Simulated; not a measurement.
# Na2O10Sn2Ta2, a composed functional: a self-consistent calculation at fixed positions

Program: an electronic-structure code (development build), plane waves with its own PAW datasets. The cell is a slab in vacuum. It was generated, and needn't be a real material.

## Input

Lengths are in Å, energies in eV and positions fractional. Keys for the starting density, mixing and convergence are left out.

```yaml
crystal:
  lattice:
    - [7.893224, 0.0, 0.0]
    - [1.61976, -5.602188, 0.0]
    - [0.0, 0.0, 21.54830897]
  atoms:
    - { symbol: Na, position: [0.390788, 0.487509, 0.49951327] }
    - { symbol: Na, position: [0.980277, 0.991368, 0.58843934] }
    - { symbol: O, position: [0.314039, 0.850788, 0.43468061] }
    - { symbol: O, position: [0.776627, 0.01623, 0.40566346] }
    - { symbol: Sn, position: [0.884735, 0.505056, 0.50136105] }
    - { symbol: Sn, position: [0.482117, 0.992832, 0.59444049] }
    - { symbol: O, position: [0.810597, 0.428364, 0.57730723] }
    - { symbol: O, position: [0.028877, 0.191601, 0.48455893] }
    - { symbol: O, position: [0.554959, 0.053084, 0.50974421] }
    - { symbol: O, position: [0.350653, 0.286085, 0.60553749] }
    - { symbol: Ta, position: [0.040725, 0.931815, 0.42100815] }
    - { symbol: Ta, position: [0.547126, 0.947487, 0.42115135] }
    - { symbol: O, position: [0.018343, 0.703205, 0.49414962] }
    - { symbol: O, position: [0.693818, 0.58871, 0.45161491] }
    - { symbol: O, position: [0.345399, 0.780653, 0.5931359] }
    - { symbol: O, position: [0.403973, 0.267067, 0.39446251] }
kpoints:
  mp_grid: { grid: [3, 3, 1], shift: [0.0, 0.5, 0.0] }
magnetization:
  spin_polarized: false
scf:
  occupations: { method: gaussian, width: 0.014 }
  lower_state_search: "off"
hamiltonian:
  pseudopotentials: { kind: paw }
  xc:
    exchange: { pbe: { weight: 1.0, kappa: 0.555, mu: 0.1316 } }
    correlation: pbe
efield:
  axis: 3
  dipole_correction: true
basis:
  ecutwfc: 420
```

## Result

- Free energy: -40027.8633 eV per cell, -2501.7415 eV per atom (its zero depends on the PAW datasets)
- Energy extrapolated to zero smearing: -40027.8622 eV per cell
- Valence electrons: 132
- k-points at the start of the run: 5
- Spin: not polarised

Electrons near each atom are the smooth valence density's integral over a sphere (radii in Å: Na 1.40, O 0.95, Sn 1.40, Ta 1.40). The spheres may overlap, only waves up to 11 Å⁻¹ are summed, and the values aren't ionic charges.

| Atom | Electrons |
|---|---|
| Na 1 | 8.22 |
| Na 2 | 8.13 |
| O 3 | 5.60 |
| O 4 | 5.65 |
| Sn 5 | 13.89 |
| Sn 6 | 13.22 |
| O 7 | 5.60 |
| O 8 | 5.68 |
| O 9 | 5.66 |
| O 10 | 5.63 |
| Ta 11 | 11.06 |
| Ta 12 | 11.35 |
| O 13 | 5.76 |
| O 14 | 5.74 |
| O 15 | 5.55 |
| O 16 | 5.51 |

Long-wave Fourier components of the smooth valence density, as its integral over the cell times exp(-iG·r), in electrons:

| h k l | d, Å | Re | Im |
|---|---|---|---|
| 0 0 1 | 21.548 | -118 | -1.38 |
| 0 0 2 | 10.774 | 81.1 | 3.59 |
| 1 0 0 | 7.583 | -8.32 | 1.53 |
| 0 0 3 | 7.183 | -35.3 | -6.92 |
| 1 0 1 | 7.153 | 9.09 | -5.10 |
| 1 0 -1 | 7.153 | 1.25 | -0.25 |
| 1 0 2 | 6.201 | -3.20 | 9.03 |
| 1 0 -2 | 6.201 | 8.62 | 1.76 |
| 0 1 0 | 5.602 | 22.0 | 4.88 |
| 0 1 1 | 5.422 | -13.4 | -8.76 |
| 0 1 -1 | 5.422 | -19.4 | -1.70 |
| 0 0 4 | 5.387 | -3.83 | 10.9 |
| 1 1 0 | 5.258 | -9.33 | -2.58 |
| 1 0 3 | 5.215 | -6.41 | -11.1 |

This state isn't known to be the ground state.
